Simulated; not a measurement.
# O8Zn2Ag3Ga2, PBE: a self-consistent calculation at fixed positions

Program: an electronic-structure code (development build), plane waves with its own PAW datasets. The cell is a crystal's, with a point defect. It was generated, and needn't be a real material.

## Input

Lengths are in Å, energies in eV and positions fractional. Keys for the starting density, mixing and convergence are left out.

```yaml
crystal:
  lattice:
    - [7.442457, 0.111975, -0.126051]
    - [0.088145, 5.772696, -0.0219]
    - [-0.072631, -0.021102, 5.469534]
  atoms:
    - { symbol: O, position: [0.267334, 0.784792, 0.328403] }
    - { symbol: O, position: [0.759989, 0.204333, 0.847949] }
    - { symbol: Zn, position: [0.022324, 0.185076, 0.996433] }
    - { symbol: Zn, position: [0.512059, 0.826795, 0.498729] }
    - { symbol: O, position: [0.720204, 0.657351, 0.431479] }
    - { symbol: O, position: [0.229077, 0.329538, 0.920475] }
    - { symbol: O, position: [0.550492, 0.147035, 0.391] }
    - { symbol: O, position: [0.044993, 0.910173, 0.884795] }
    - { symbol: Ag, position: [0.752548, 0.697955, 0.007941] }
    - { symbol: Ag, position: [0.256798, 0.300524, 0.513202] }
    - { symbol: Ga, position: [0.252633, 0.705938, 0.001152] }
    - { symbol: Ga, position: [0.736429, 0.311218, 0.505557] }
    - { symbol: O, position: [0.924221, 0.160007, 0.314685] }
    - { symbol: O, position: [0.423082, 0.842044, 0.831824] }
    - { symbol: Ag, position: [0.507129, 0.187945, 0.035413] }
kpoints:
  mp_grid: { grid: [3, 3, 4], shift: [0.0, 0.5, 0.5] }
magnetization:
  spin_polarized: false
scf:
  occupations: { method: fermi_dirac }
  lower_state_search: "off"
hamiltonian:
  pseudopotentials: { kind: paw }
  xc: pbe
basis:
  ecutwfc: 420
```

## Result

- Free energy: -41503.8434 eV per cell, -2766.9229 eV per atom (its zero depends on the PAW datasets)
- Energy extrapolated to zero smearing: -41503.5926 eV per cell
- Valence electrons: 155
- k-points at the start of the run: 18
- Spin: not polarised

Electrons near each atom are the smooth valence density's integral over a sphere (radii in Å: O 0.95, Zn 1.40, Ag 1.40, Ga 1.40). The spheres may overlap, only waves up to 11 Å⁻¹ are summed, and the values aren't ionic charges.

| Atom | Electrons |
|---|---|
| O 1 | 5.54 |
| O 2 | 5.53 |
| Zn 3 | 12.56 |
| Zn 4 | 11.89 |
| O 5 | 5.55 |
| O 6 | 5.58 |
| O 7 | 5.72 |
| O 8 | 5.61 |
| Ag 9 | 17.70 |
| Ag 10 | 17.77 |
| Ga 11 | 12.72 |
| Ga 12 | 12.71 |
| O 13 | 5.52 |
| O 14 | 5.63 |
| Ag 15 | 18.10 |

Long-wave Fourier components of the smooth valence density, as its integral over the cell times exp(-iG·r), in electrons:

| h k l | d, Å | Re | Im |
|---|---|---|---|
| 1 0 0 | 7.438 | -19.7 | 0.17 |
| 0 1 0 | 5.771 | 8.85 | -16.9 |
| 0 0 1 | 5.467 | 16.8 | -2.82 |
| 1 1 0 | 4.627 | -7.85 | -6.84 |
| 1 -1 0 | 4.494 | -1.35 | 3.83 |
| 1 0 -1 | 4.470 | 7.62 | -3.22 |
| 1 0 1 | 4.343 | 15.4 | 3.17 |
| 0 1 -1 | 3.983 | 7.80 | 13.0 |
| 0 1 1 | 3.955 | 7.28 | 12.3 |
| 2 0 0 | 3.719 | -21.4 | -3.72 |
| 1 1 -1 | 3.575 | 3.03 | 10.0 |
| 1 -1 -1 | 3.494 | 8.03 | -12.7 |
| 1 1 1 | 3.491 | 6.94 | 9.61 |
| 1 -1 1 | 3.450 | -0.29 | -7.12 |

This state isn't known to be the ground state.
